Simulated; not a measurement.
# Ag2Te4Ga2, a composed functional: a self-consistent calculation at fixed positions

Program: an electronic-structure code (development build), plane waves with its own PAW datasets. The cell is strained, with displaced atoms. It was generated, and needn't be a real material.

## Input

Lengths are in Å, energies in eV and positions fractional. Keys for the starting density, mixing and convergence are left out.

```yaml
crystal:
  lattice:
    - [0.059023, 6.323877, -0.069994]
    - [6.516632, 0.059023, -0.007745]
    - [3.295181, 3.257904, -6.117829]
  atoms:
    - { symbol: Ag, position: [0.991797, 0.99357, 0.000717] }
    - { symbol: Ag, position: [0.736781, 0.272596, 0.499426] }
    - { symbol: Te, position: [0.391523, 0.376692, 0.718468] }
    - { symbol: Te, position: [0.628104, 0.14021, 0.247583] }
    - { symbol: Te, position: [0.903705, 0.871263, 0.722518] }
    - { symbol: Te, position: [0.129934, 0.609902, 0.245529] }
    - { symbol: Ga, position: [0.490005, 0.504262, 0.002469] }
    - { symbol: Ga, position: [0.24849, 0.745513, 0.503065] }
kpoints:
  mp_grid: { grid: [3, 3, 3], shift: [0.5, 0.5, 0.5] }
magnetization:
  spin_polarized: false
scf:
  occupations: { method: fermi_dirac, width: 0.0909 }
  lower_state_search: "off"
hamiltonian:
  pseudopotentials: { kind: paw }
  xc: { exchange: r2scan, correlation: pbe }
basis:
  ecutwfc: 500
```

## Result

- Free energy: -50765.7401 eV per cell, -6345.7175 eV per atom (its zero depends on the PAW datasets)
- Energy extrapolated to zero smearing: -50765.7400 eV per cell
- Valence electrons: 128
- k-points at the start of the run: 14
- Spin: not polarised

Electrons near each atom are the smooth valence density's integral over a sphere (radii in Å: Ag 1.40, Te 1.40, Ga 1.40). The spheres may overlap, only waves up to 11 Å⁻¹ are summed, and the values aren't ionic charges.

| Atom | Electrons |
|---|---|
| Ag 1 | 18.03 |
| Ag 2 | 18.26 |
| Te 3 | 14.23 |
| Te 4 | 14.12 |
| Te 5 | 14.17 |
| Te 6 | 14.18 |
| Ga 7 | 11.81 |
| Ga 8 | 11.90 |

Long-wave Fourier components of the smooth valence density, as the integral over the cell of the density times exp(-iG·r), in electrons:

| h k l | d, Å | Re | Im |
|---|---|---|---|
| 0 0 1 | 6.078 | -4.45 | -0.56 |
| 0 1 1 | 5.748 | 5.75 | 8.07 |
| 0 1 0 | 5.738 | 0.53 | -5.72 |
| 1 0 1 | 5.660 | 7.88 | -4.02 |
| 1 0 0 | 5.559 | 4.57 | 4.49 |
| 1 1 1 | 4.580 | -0.07 | 0.95 |
| 1 -1 0 | 4.496 | 0.21 | -5.19 |
| 1 1 2 | 3.688 | 54.0 | -42.7 |
| 1 -1 1 | 3.639 | 47.1 | 47.1 |
| 1 1 0 | 3.627 | 51.6 | 44.3 |
| 1 -1 -1 | 3.590 | 39.4 | -37.5 |
| 1 0 2 | 3.446 | 1.47 | 5.05 |
| 0 1 2 | 3.444 | 3.88 | -1.40 |
| 0 1 -1 | 3.438 | 8.48 | 3.84 |

This state isn't known to be the ground state.
